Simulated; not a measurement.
# O4Br2Zn2Bi2, HSE06: a self-consistent calculation at fixed positions

Program: an electronic-structure code (development build), plane waves with its own PAW datasets. The cell is a known structure type with other elements put in, then strained and with its atoms displaced. It was generated, and needn't be a real material.

## Input

Lengths are in Å, energies in eV and positions fractional. Keys for the starting density, mixing and convergence are left out.

```yaml
crystal:
  lattice:
    - [7.294769, 0.142926, 0.051567]
    - [0.077976, 4.007372, 0.014411]
    - [-1.123942, -0.002144, 5.736534]
  atoms:
    - { symbol: O, position: [0.854035, 0.263038, 0.527804] }
    - { symbol: O, position: [0.129879, 0.710986, 0.444823] }
    - { symbol: O, position: [0.382399, 0.27755, 0.527247] }
    - { symbol: O, position: [0.63968, 0.755026, 0.453751] }
    - { symbol: Br, position: [0.793736, 0.775611, 0.006455] }
    - { symbol: Br, position: [0.158352, 0.144782, 0.939053] }
    - { symbol: Zn, position: [0.928004, 0.69272, 0.660737] }
    - { symbol: Zn, position: [0.113359, 0.270585, 0.284572] }
    - { symbol: Bi, position: [0.600968, 0.221013, 0.325529] }
    - { symbol: Bi, position: [0.403808, 0.741395, 0.685984] }
kpoints:
  mp_grid: { grid: [2, 3, 2], shift: [0, 0, 0] }
magnetization:
  spin_polarized: false
scf:
  occupations: { method: fermi_dirac, width: 0.0264 }
hamiltonian:
  pseudopotentials: { kind: paw }
  xc: hse06
basis:
  ecutwfc: 420
```

## Result

The hybrid ran on the mesh above. Its free energy and density were then corrected to a 3×5×3 mesh, by adding the change that a PBE run showed between the two meshes.

- Free energy: -39275.9917 eV per cell, -3927.5992 eV per atom (its zero depends on the PAW datasets)
- Valence electrons: 92
- k-points at the start of the run: 8
- Spin: not polarised

Electrons near each atom are the smooth valence density's integral over a sphere (radii in Å: O 0.95, Br 1.40, Zn 1.40, Bi 1.40). The spheres may overlap, only waves up to 11 Å⁻¹ are summed, and the values aren't ionic charges.

| Atom | Electrons |
|---|---|
| O 1 | 5.73 |
| O 2 | 5.66 |
| O 3 | 5.80 |
| O 4 | 5.79 |
| Br 5 | 6.21 |
| Br 6 | 6.32 |
| Zn 7 | 11.37 |
| Zn 8 | 11.37 |
| Bi 9 | 13.12 |
| Bi 10 | 12.76 |

Long-wave Fourier components of the smooth valence density, as its integral over the cell times exp(-iG·r), in electrons:

| h k l | d, Å | Re | Im |
|---|---|---|---|
| 1 0 0 | 7.164 | 1.61 | -0.25 |
| 0 0 1 | 5.744 | -29.3 | -0.81 |
| 1 0 -1 | 4.952 | 2.55 | -1.90 |
| 1 0 1 | 4.124 | 6.84 | -1.08 |
| 0 1 0 | 4.005 | -2.41 | 0.39 |
| 2 0 0 | 3.582 | 6.16 | -3.58 |
| 1 1 0 | 3.556 | -8.64 | 1.26 |
| 1 -1 0 | 3.438 | 0.90 | -0.24 |
| 2 0 -1 | 3.329 | 24.9 | -6.21 |
| 0 1 1 | 3.296 | -19.3 | -3.17 |
| 0 1 -1 | 3.275 | 31.1 | 1.59 |
| 1 1 -1 | 3.147 | -6.10 | -8.35 |
| 1 -1 -1 | 3.082 | 6.45 | 2.97 |
| 1 1 1 | 2.914 | 1.00 | -3.19 |

This state isn't known to be the ground state.
